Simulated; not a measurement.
# TeTh, r2SCAN: a self-consistent calculation at fixed positions

Program: an electronic-structure code (development build), plane waves with its own PAW datasets. The cell is a known structure type with other elements put in, at an estimated volume, with no exact symmetry. It was generated, and needn't be a real material.

## Input

Lengths are in Å, energies in eV and positions fractional. Keys for the starting density, mixing and convergence are left out.

```yaml
crystal:
  lattice:
    - [-0.00261442, 3.09170987, 3.13768645]
    - [3.11294445, 0.0486089, 3.08646314]
    - [3.12327781, 3.05081993, 0.03827652]
  atoms:
    - { symbol: Te, position: [0.487887, 0.500338, 0.483158] }
    - { symbol: Th, position: [0.986412, 0.990011, 0.014718] }
kpoints:
  mp_grid: { grid: [5, 5, 5], shift: [0.0, 0.0, 0.0] }
magnetization:
  spin_polarized: false
scf:
  occupations: { method: gaussian, width: 0.0727 }
  lower_state_search: "off"
hamiltonian:
  pseudopotentials: { kind: paw }
  xc: r2scan
basis:
  ecutwfc: 500
```

## Result

- Free energy: -20241.5116 eV per cell, -10120.7558 eV per atom (its zero depends on the PAW datasets)
- Energy extrapolated to zero smearing: -20241.5063 eV per cell
- Valence electrons: 28
- k-points at the start of the run: 63
- Spin: not polarised

Electrons near each atom are the smooth valence density's integral over a sphere (radii in Å: Te 1.40, Th 1.40). The spheres may overlap, only waves up to 11 Å⁻¹ are summed, and the values aren't ionic charges.

| Atom | Electrons |
|---|---|
| Te 1 | 14.44 |
| Th 2 | 8.61 |

Long-wave Fourier components of the smooth valence density, as its integral over the cell times exp(-iG·r), in electrons:

| h k l | d, Å | Re | Im |
|---|---|---|---|
| 1 0 0 | 3.600 | -5.62 | -0.38 |
| 1 1 1 | 3.596 | -5.46 | -1.67 |
| 0 0 1 | 3.536 | -5.60 | -1.63 |
| 0 1 0 | 3.520 | -5.65 | 0.35 |
| 0 1 1 | 3.119 | 13.7 | 0.88 |
| 1 1 0 | 3.092 | 13.6 | 1.31 |
| 1 0 1 | 3.046 | 13.2 | 1.68 |
| 2 1 1 | 2.202 | 8.13 | 1.94 |
| 1 0 -1 | 2.201 | 8.35 | 0.08 |
| 1 2 1 | 2.191 | 8.20 | 1.38 |
| 1 1 2 | 2.182 | 7.97 | 1.84 |
| 1 -1 0 | 2.176 | 8.18 | 0.56 |
| 0 1 -1 | 2.139 | 7.91 | -0.49 |
| 1 -1 -1 | 1.881 | -4.70 | 0.22 |

This state isn't known to be the ground state.
